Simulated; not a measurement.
# NaCrS2, HSE06: a self-consistent calculation at fixed positions

Program: an electronic-structure code (development build), plane waves with its own PAW datasets. The cell is strained, with displaced atoms. It was generated, and needn't be a real material.

## Input

Lengths are in Å, energies in eV and positions fractional. Keys for the starting density, mixing and convergence are left out.

```yaml
crystal:
  lattice:
    - [1.905466, 3.136755, -0.006204]
    - [-1.773943, 3.06082, -0.002208]
    - [-0.051147, -2.074733, 6.58117]
  atoms:
    - { symbol: Na, position: [0.501488, 0.501441, 0.482621] }
    - { symbol: Cr, position: [0.035252, 0.055906, 0.037064], spin: 3.0 }
    - { symbol: S, position: [0.187705, 0.316575, 0.780525] }
    - { symbol: S, position: [0.691507, 0.742989, 0.202668] }
kpoints:
  mp_grid: { grid: [6, 6, 3], shift: [0, 0, 0] }
magnetization:
  spin_polarized: true
scf:
  occupations: { method: fermi_dirac }
hamiltonian:
  pseudopotentials: { kind: paw }
  xc: hse06
basis:
  ecutwfc: 420
```

## Result

- Free energy: -6672.1072 eV per cell, -1668.0268 eV per atom (its zero depends on the PAW datasets)
- Energy extrapolated to zero smearing: -6672.1070 eV per cell
- Valence electrons: 35
- k-points at the start of the run: 56
- Spin: collinear
- Total spin moment of the cell: about 3.0 μB

Electrons near each atom are the smooth valence density's integral over a sphere (radii in Å: Na 1.40, Cr 1.40, S 1.32). The spheres may overlap, only waves up to 11 Å⁻¹ are summed, and the values aren't ionic charges. The spin moments are the program's own, from other spheres that don't overlap.

| Atom | Electrons | Spin moment, μB |
|---|---|---|
| Na 1 | 8.33 | 0.00 |
| Cr 2 | 13.21 | 2.79 |
| S 3 | 5.29 | -0.14 |
| S 4 | 5.58 | -0.06 |

Long-wave Fourier components of the smooth valence density, as the integral over the cell of the density times exp(-iG·r), in electrons:

| h k l | d, Å | Re | Im |
|---|---|---|---|
| 0 0 1 | 6.578 | 6.57 | -3.57 |
| 0 0 2 | 3.289 | 10.0 | -3.48 |
| 1 0 0 | 3.178 | 2.61 | -1.96 |
| 0 1 0 | 3.068 | 0.88 | -2.90 |
| 1 0 -1 | 3.065 | 11.0 | -2.46 |
| 1 1 -1 | 3.061 | 2.05 | -2.33 |
| 0 1 -1 | 2.962 | 10.7 | -0.63 |
| 1 1 0 | 2.952 | 9.35 | -6.14 |
| 1 0 1 | 2.693 | 17.8 | -1.47 |
| 0 1 1 | 2.629 | 16.9 | -4.52 |
| 1 1 -2 | 2.626 | 18.4 | -2.05 |
| 1 0 -2 | 2.500 | 0.31 | 2.82 |
| 0 1 -2 | 2.440 | 1.23 | 2.50 |
| 1 1 1 | 2.433 | -2.00 | -6.70 |

This state isn't known to be the ground state. A hybrid can settle in a wrong state on a partly filled d or f shell, so these values are doubtful.
